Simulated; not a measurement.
# F2In2Ni2, PBE: a self-consistent calculation at fixed positions

Program: an electronic-structure code (development build), plane waves with its own PAW datasets. The cell is a known structure type with other elements put in, at an estimated volume. It was generated, and needn't be a real material.

## Input

Lengths are in Å, energies in eV and positions fractional. Keys for the starting density, mixing and convergence are left out.

```yaml
crystal:
  lattice:
    - [3.479995, 0.0, 0.0]
    - [0.0, 3.479995, 0.0]
    - [0.0, 0.0, 6.303331]
  atoms:
    - { symbol: F, position: [0.75, 0.25, 0.0] }
    - { symbol: F, position: [0.25, 0.75, 0.0] }
    - { symbol: In, position: [0.25, 0.25, 0.6448] }
    - { symbol: In, position: [0.75, 0.75, 0.3552] }
    - { symbol: Ni, position: [0.25, 0.25, 0.22861] }
    - { symbol: Ni, position: [0.75, 0.75, 0.77139] }
kpoints:
  mp_grid: { grid: [5, 5, 3], shift: [0.0, 0.0, 0.0] }
magnetization:
  spin_polarized: false
scf:
  occupations: { method: gaussian, width: 0.1984 }
  lower_state_search: "off"
hamiltonian:
  pseudopotentials: { kind: paw }
  xc: pbe
basis:
  ecutwfc: 420
```

## Result

- Free energy: -24489.5005 eV per cell, -4081.5834 eV per atom (its zero depends on the PAW datasets)
- Energy extrapolated to zero smearing: -24489.4796 eV per cell
- Valence electrons: 76
- k-points at the start of the run: 12
- Spin: not polarised

Electrons near each atom are the smooth valence density's integral over a sphere (radii in Å: F 0.96, In 1.40, Ni 1.38). The spheres may overlap, only waves up to 11 Å⁻¹ are summed, and the values aren't ionic charges.

| Atom | Electrons |
|---|---|
| F 1 | 6.68 |
| F 2 | 6.68 |
| In 3 | 11.67 |
| In 4 | 11.67 |
| Ni 5 | 17.65 |
| Ni 6 | 17.65 |

Long-wave Fourier components of the smooth valence density, as its integral over the cell times exp(-iG·r), in electrons:

| h k l | d, Å | Re | Im |
|---|---|---|---|
| 0 0 1 | 6.303 | 3.86 | 0.00 |
| 0 0 2 | 3.152 | -19.6 | 0.00 |
| 0 1 1 | 3.046 | -15.2 | 0.00 |
| 0 1 -1 | 3.046 | 15.2 | 0.00 |
| 1 0 1 | 3.046 | -15.2 | 0.00 |
| 1 0 -1 | 3.046 | 15.2 | 0.00 |
| 1 1 0 | 2.461 | -27.1 | 0.00 |
| 1 -1 0 | 2.461 | 27.1 | 0.00 |
| 0 1 2 | 2.336 | -17.3 | 0.00 |
| 0 1 -2 | 2.336 | 17.3 | 0.00 |
| 1 0 2 | 2.336 | -17.3 | 0.00 |
| 1 0 -2 | 2.336 | 17.3 | 0.00 |
| 1 1 1 | 2.292 | 13.1 | 0.00 |
| 1 1 -1 | 2.292 | 13.1 | 0.00 |

This state isn't known to be the ground state.
